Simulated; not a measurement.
# Mn2Bi2, a composed functional: a self-consistent calculation at fixed positions

Program: an electronic-structure code (development build), plane waves with its own PAW datasets. The cell is strained, with displaced atoms. It was generated, and needn't be a real material.

## Input

Lengths are in Å, energies in eV and positions fractional. Keys for the starting density, mixing and convergence are left out.

```yaml
crystal:
  lattice:
    - [4.314846, -0.037728, 0.007859]
    - [-2.190096, 3.687359, 0.024749]
    - [0.011186, 0.047132, 6.125699]
  atoms:
    - { symbol: Mn, position: [0.016454, 0.986407, 0.999371], spin: 4.5 }
    - { symbol: Mn, position: [0.03766, 0.00224, 0.492195], spin: 4.5 }
    - { symbol: Bi, position: [0.326667, 0.632841, 0.248772], spin: 0.0 }
    - { symbol: Bi, position: [0.671712, 0.346541, 0.758466], spin: 0.0 }
kpoints:
  mp_grid: { grid: [3, 3, 2], shift: [0, 0, 0] }
magnetization:
  spin_polarized: true
scf:
  occupations: { method: fermi_dirac }
hamiltonian:
  pseudopotentials: { kind: paw }
  xc:
    exchange: pbe
    correlation: pbe
    exx: { coeff: 0.372, omega: 0.337 }
basis:
  ecutwfc: 420
```

## Result

The hybrid ran on the mesh above. Its free energy and density were then corrected to a 5×5×3 mesh, by adding the change that a PBE run showed between the two meshes.

- Free energy: -32600.7730 eV per cell, -8150.1933 eV per atom (its zero depends on the PAW datasets)
- Valence electrons: 60
- k-points at the start of the run: 10
- Spin: collinear
- Total spin moment of the cell: about 8.4 μB

Electrons near each atom are the smooth valence density's integral over a sphere (radii in Å: Mn 1.40, Bi 1.40). The spheres may overlap, only waves up to 11 Å⁻¹ are summed, and the values aren't ionic charges. The spin moments are the program's own, from other spheres that don't overlap.

| Atom | Electrons | Spin moment, μB |
|---|---|---|
| Mn 1 | 13.99 | 4.38 |
| Mn 2 | 13.95 | 4.38 |
| Bi 3 | 13.01 | -0.17 |
| Bi 4 | 12.99 | -0.19 |

Long-wave Fourier components of the smooth valence density, as the integral over the cell of the density times exp(-iG·r), in electrons:

| h k l | d, Å | Re | Im |
|---|---|---|---|
| 0 0 1 | 6.125 | 0.79 | -0.62 |
| 1 -1 0 | 3.748 | 14.8 | -4.25 |
| 1 0 0 | 3.690 | 13.5 | -3.93 |
| 0 1 0 | 3.668 | 10.9 | 0.04 |
| 1 -1 -1 | 3.204 | -15.5 | 1.41 |
| 1 -1 1 | 3.190 | 15.2 | -1.38 |
| 1 0 1 | 3.177 | -14.9 | 1.21 |
| 0 1 1 | 3.168 | 12.7 | 1.12 |
| 1 0 -1 | 3.146 | 14.8 | 2.26 |
| 0 1 -1 | 3.125 | -13.2 | 0.38 |
| 0 0 2 | 3.063 | 4.65 | 1.84 |
| 1 -1 -2 | 2.377 | 21.0 | -4.56 |
| 1 0 2 | 2.370 | 22.2 | -2.23 |
| 0 1 2 | 2.369 | 25.1 | 1.69 |

This state isn't known to be the ground state. The atoms' spin moments are those before the correction to the finer mesh.
